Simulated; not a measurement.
# Rh2Cd2Sb2F2, PBE: a self-consistent calculation at fixed positions

Program: an electronic-structure code (development build), plane waves with its own PAW datasets. The cell is a known structure type with other elements put in, at an estimated volume. It was generated, and needn't be a real material.

## Input

Lengths are in Å, energies in eV and positions fractional. Keys for the starting density, mixing and convergence are left out.

```yaml
crystal:
  lattice:
    - [4.218149, 0.0, 0.0]
    - [0.0, 4.218149, 0.0]
    - [0.0, 0.0, 8.97204]
  atoms:
    - { symbol: Rh, position: [0.25, 0.25, 0.35865] }
    - { symbol: Rh, position: [0.75, 0.75, 0.64135] }
    - { symbol: Cd, position: [0.25, 0.75, 0.0] }
    - { symbol: Cd, position: [0.75, 0.25, 0.0] }
    - { symbol: Sb, position: [0.25, 0.25, 0.81486] }
    - { symbol: Sb, position: [0.75, 0.75, 0.18514] }
    - { symbol: F, position: [0.25, 0.75, 0.5] }
    - { symbol: F, position: [0.75, 0.25, 0.5] }
kpoints:
  mp_grid: { grid: [4, 4, 2], shift: [0.0, 0.0, 0.0] }
magnetization:
  spin_polarized: false
scf:
  occupations: { method: gaussian, width: 0.2323 }
  lower_state_search: "off"
hamiltonian:
  pseudopotentials: { kind: paw }
  xc: pbe
basis:
  ecutwfc: 420
```

## Result

- Free energy: -43892.2038 eV per cell, -5486.5255 eV per atom (its zero depends on the PAW datasets)
- Energy extrapolated to zero smearing: -43892.0105 eV per cell
- Valence electrons: 118
- k-points at the start of the run: 12
- Spin: not polarised

Electrons near each atom are the smooth valence density's integral over a sphere (radii in Å: Rh 1.40, Cd 1.40, Sb 1.40, F 0.96). The spheres may overlap, only waves up to 11 Å⁻¹ are summed, and the values aren't ionic charges.

| Atom | Electrons |
|---|---|
| Rh 1 | 15.59 |
| Rh 2 | 15.59 |
| Cd 3 | 19.05 |
| Cd 4 | 19.05 |
| Sb 5 | 13.18 |
| Sb 6 | 13.18 |
| F 7 | 6.58 |
| F 8 | 6.58 |

Long-wave Fourier components of the smooth valence density, as its integral over the cell times exp(-iG·r), in electrons:

| h k l | d, Å | Re | Im |
|---|---|---|---|
| 0 0 1 | 8.972 | 15.0 | 0.00 |
| 0 0 2 | 4.486 | 24.1 | 0.00 |
| 0 1 1 | 3.817 | -0.23 | 0.00 |
| 0 1 -1 | 3.817 | 0.23 | 0.00 |
| 1 0 1 | 3.817 | -0.23 | 0.00 |
| 1 0 -1 | 3.817 | 0.23 | 0.00 |
| 0 1 2 | 3.073 | 34.4 | 0.00 |
| 0 1 -2 | 3.073 | -34.4 | 0.00 |
| 1 0 2 | 3.073 | 34.4 | 0.00 |
| 1 0 -2 | 3.073 | -34.4 | 0.00 |
| 0 0 3 | 2.991 | 18.2 | 0.00 |
| 1 1 0 | 2.983 | -1.29 | 0.00 |
| 1 -1 0 | 2.983 | 1.29 | 0.00 |
| 1 1 1 | 2.830 | 21.3 | 0.00 |

This state isn't known to be the ground state.
